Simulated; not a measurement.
# Bi2O2Br2, r2SCAN: a self-consistent calculation at fixed positions

Program: an electronic-structure code (development build), plane waves with its own PAW datasets. The cell is a known structure type with other elements put in, at an estimated volume. It was generated, and needn't be a real material.

## Input

Lengths are in Å, energies in eV and positions fractional. Keys for the starting density, mixing and convergence are left out.

```yaml
crystal:
  lattice:
    - [3.960997, 0.0, 0.0]
    - [0.0, 3.960997, 0.0]
    - [0.0, 0.0, 7.501563]
  atoms:
    - { symbol: Bi, position: [0.0, 0.5, 0.17] }
    - { symbol: Bi, position: [0.5, 0.0, 0.83] }
    - { symbol: O, position: [0.0, 0.0, 0.0] }
    - { symbol: O, position: [0.5, 0.5, 0.0] }
    - { symbol: Br, position: [0.0, 0.5, 0.645] }
    - { symbol: Br, position: [0.5, 0.0, 0.355] }
kpoints:
  mp_grid: { grid: [5, 5, 3], shift: [0.0, 0.0, 0.5] }
magnetization:
  spin_polarized: false
scf:
  occupations: { method: fermi_dirac }
  lower_state_search: "off"
hamiltonian:
  pseudopotentials: { kind: paw }
  xc: r2scan
basis:
  ecutwfc: 500
```

## Result

- Free energy: -31547.0163 eV per cell, -5257.8361 eV per atom (its zero depends on the PAW datasets)
- Energy extrapolated to zero smearing: -31547.0163 eV per cell
- Valence electrons: 56
- k-points at the start of the run: 12
- Spin: not polarised

Electrons near each atom are the smooth valence density's integral over a sphere (radii in Å: Bi 1.40, O 0.95, Br 1.40). The spheres may overlap, only waves up to 11 Å⁻¹ are summed, and the values aren't ionic charges.

| Atom | Electrons |
|---|---|
| Bi 1 | 12.56 |
| Bi 2 | 12.56 |
| O 3 | 5.67 |
| O 4 | 5.67 |
| Br 5 | 6.15 |
| Br 6 | 6.15 |

Long-wave Fourier components of the smooth valence density, as its integral over the cell times exp(-iG·r), in electrons:

| h k l | d, Å | Re | Im |
|---|---|---|---|
| 0 0 1 | 7.502 | 16.7 | 0.00 |
| 0 0 2 | 3.751 | -2.17 | 0.00 |
| 0 1 1 | 3.503 | 0.00 | 9.95 |
| 0 1 -1 | 3.503 | 0.00 | -9.95 |
| 1 0 1 | 3.503 | 0.00 | -9.95 |
| 1 0 -1 | 3.503 | 0.00 | 9.95 |
| 1 1 0 | 2.801 | -10.9 | 0.00 |
| 1 -1 0 | 2.801 | -10.9 | 0.00 |
| 0 1 2 | 2.724 | 0.00 | 16.4 |
| 0 1 -2 | 2.724 | 0.00 | -16.4 |
| 1 0 2 | 2.724 | 0.00 | -16.4 |
| 1 0 -2 | 2.724 | 0.00 | 16.4 |
| 1 1 1 | 2.624 | 4.40 | 0.00 |
| 1 1 -1 | 2.624 | 4.40 | 0.00 |

This state isn't known to be the ground state.
